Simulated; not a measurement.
# Tl4Br4, r2SCAN: a self-consistent calculation at fixed positions

Program: an electronic-structure code (development build), plane waves with its own PAW datasets. The cell is strained, with displaced atoms. It was generated, and needn't be a real material.

## Input

Lengths are in Å, energies in eV and positions fractional. Keys for the starting density, mixing and convergence are left out.

```yaml
crystal:
  lattice:
    - [7.781531, 3.987423, 0.046888]
    - [-0.037457, 8.049759, 0.040251]
    - [0.013381, 0.020126, 3.923244]
  atoms:
    - { symbol: Tl, position: [0.984601, 0.010921, 0.025059] }
    - { symbol: Tl, position: [0.014318, 0.494719, 0.050819] }
    - { symbol: Tl, position: [0.505921, 0.238768, 0.015339] }
    - { symbol: Tl, position: [0.502085, 0.764753, 0.015161] }
    - { symbol: Br, position: [0.252494, 0.105793, 0.536519] }
    - { symbol: Br, position: [0.247159, 0.62049, 0.483949] }
    - { symbol: Br, position: [0.738174, 0.381805, 0.493377] }
    - { symbol: Br, position: [0.744142, 0.872034, 0.487216] }
kpoints:
  mp_grid: { grid: [3, 3, 5], shift: [0.0, 0.5, 0.0] }
magnetization:
  spin_polarized: false
scf:
  occupations: { method: cold, width: 0.0655 }
  lower_state_search: "off"
hamiltonian:
  pseudopotentials: { kind: paw }
  xc: r2scan
basis:
  ecutwfc: 500
```

## Result

- Free energy: -57013.4130 eV per cell, -7126.6766 eV per atom (its zero depends on the PAW datasets)
- Energy extrapolated to zero smearing: -57013.4130 eV per cell
- Valence electrons: 80
- k-points at the start of the run: 23
- Spin: not polarised

Electrons near each atom are the smooth valence density's integral over a sphere (radii in Å: Tl 1.40, Br 1.40). The spheres may overlap, only waves up to 11 Å⁻¹ are summed, and the values aren't ionic charges.

| Atom | Electrons |
|---|---|
| Tl 1 | 11.13 |
| Tl 2 | 11.13 |
| Tl 3 | 11.13 |
| Tl 4 | 11.15 |
| Br 5 | 6.08 |
| Br 6 | 6.07 |
| Br 7 | 6.07 |
| Br 8 | 6.08 |

Long-wave Fourier components of the smooth valence density, as the integral over the cell of the density times exp(-iG·r), in electrons:

| h k l | d, Å | Re | Im |
|---|---|---|---|
| 1 0 0 | 7.800 | -0.78 | 0.63 |
| 0 1 0 | 7.181 | 1.90 | -0.47 |
| 1 1 0 | 7.125 | -1.36 | 0.66 |
| 1 -1 0 | 4.387 | -1.92 | 2.02 |
| 2 1 0 | 4.349 | 0.99 | 2.41 |
| 1 2 0 | 4.025 | 17.8 | -2.95 |
| 0 0 1 | 3.923 | 17.3 | -5.71 |
| 2 0 0 | 3.900 | 17.5 | -1.70 |
| 0 2 0 | 3.591 | 1.44 | -0.12 |
| 2 2 0 | 3.563 | -0.37 | 0.64 |
| 1 0 1 | 3.514 | 0.77 | -1.80 |
| 1 0 -1 | 3.495 | -0.96 | 2.59 |
| 1 1 1 | 3.454 | 0.25 | 1.48 |
| 0 1 1 | 3.451 | 2.27 | 0.70 |

This state isn't known to be the ground state.
